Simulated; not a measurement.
# O6Cr2, PBE +U: a self-consistent calculation at fixed positions

Program: an electronic-structure code (development build), plane waves with its own PAW datasets. The cell is strained, with displaced atoms. It was generated, and needn't be a real material.

## Input

Lengths are in Å, energies in eV and positions fractional. Keys for the starting density, mixing and convergence are left out.

```yaml
crystal:
  lattice:
    - [2.46196229, 4.38951407, 0.07158073]
    - [2.40910658, -4.35993291, 0.01141438]
    - [-0.09952828, -0.04038043, -5.85212282]
  atoms:
    - { symbol: O, position: [0.13562456, 0.44643329, 0.7556427] }
    - { symbol: O, position: [0.4700507, 0.14747948, 0.24493686] }
    - { symbol: Cr, position: [0.91716818, 0.10922886, 0.74905167] }
    - { symbol: Cr, position: [0.11454291, 0.91453589, 0.26783475] }
    - { symbol: O, position: [0.88646346, 0.89159353, 0.9881077] }
    - { symbol: O, position: [0.89155084, 0.89329158, 0.48954667] }
    - { symbol: O, position: [0.63209138, 0.1892034, 0.75898476] }
    - { symbol: O, position: [0.22210433, 0.66011532, 0.24467827] }
kpoints:
  mp_grid: { grid: [4, 4, 3], shift: [0.0, 0.0, 0.0] }
magnetization:
  spin_polarized: true
scf:
  occupations: { method: tetrahedron }
hamiltonian:
  pseudopotentials: { kind: paw }
  xc: pbe
  hubbard:
    projectors: all-electron-ortho-atomic
    sites:
      - { species: Cr, l: d, u_eff: 4.96 }
      - { species: O, l: p, u_eff: 0.0 }
    v: [{ species: [Cr, O], l: [d, p], v: 1.53, r_cut: 1.732 }]
basis:
  ecutwfc: 420
```

## Result

- Free energy: -10148.4318 eV per cell, -1268.5540 eV per atom (its zero depends on the PAW datasets)
- Valence electrons: 64
- k-points at the start of the run: 26
- Spin: collinear, with every site's spin moment under 0.01 μB

Electrons near each atom are the smooth valence density's integral over a sphere (radii in Å: O 0.95, Cr 1.40). The spheres may overlap, only waves up to 11 Å⁻¹ are summed, and the values aren't ionic charges.

| Atom | Electrons |
|---|---|
| O 1 | 5.91 |
| O 2 | 5.69 |
| Cr 3 | 16.75 |
| Cr 4 | 16.25 |
| O 5 | 5.68 |
| O 6 | 5.75 |
| O 7 | 5.53 |
| O 8 | 5.59 |

Long-wave Fourier components of the smooth valence density, as its integral over the cell times exp(-iG·r), in electrons:

| h k l | d, Å | Re | Im |
|---|---|---|---|
| 0 0 1 | 5.849 | -0.48 | 0.11 |
| 1 -1 0 | 4.374 | 3.84 | 0.33 |
| 1 0 0 | 4.276 | 21.3 | -1.10 |
| 0 1 0 | 4.233 | 23.2 | -1.04 |
| 1 -1 -1 | 3.526 | 23.2 | 0.33 |
| 1 0 -1 | 3.513 | 16.0 | -4.29 |
| 1 -1 1 | 3.481 | -24.8 | 1.91 |
| 0 1 -1 | 3.467 | -18.6 | 3.00 |
| 1 0 1 | 3.393 | -18.1 | 5.64 |
| 0 1 1 | 3.393 | 16.3 | -4.48 |
| 0 0 2 | 2.925 | -26.3 | 3.43 |
| 2 -1 0 | 2.515 | 8.20 | 14.8 |
| 1 -2 0 | 2.489 | 6.51 | -13.6 |
| 1 0 -2 | 2.456 | -3.95 | 8.32 |

This state isn't known to be the ground state.
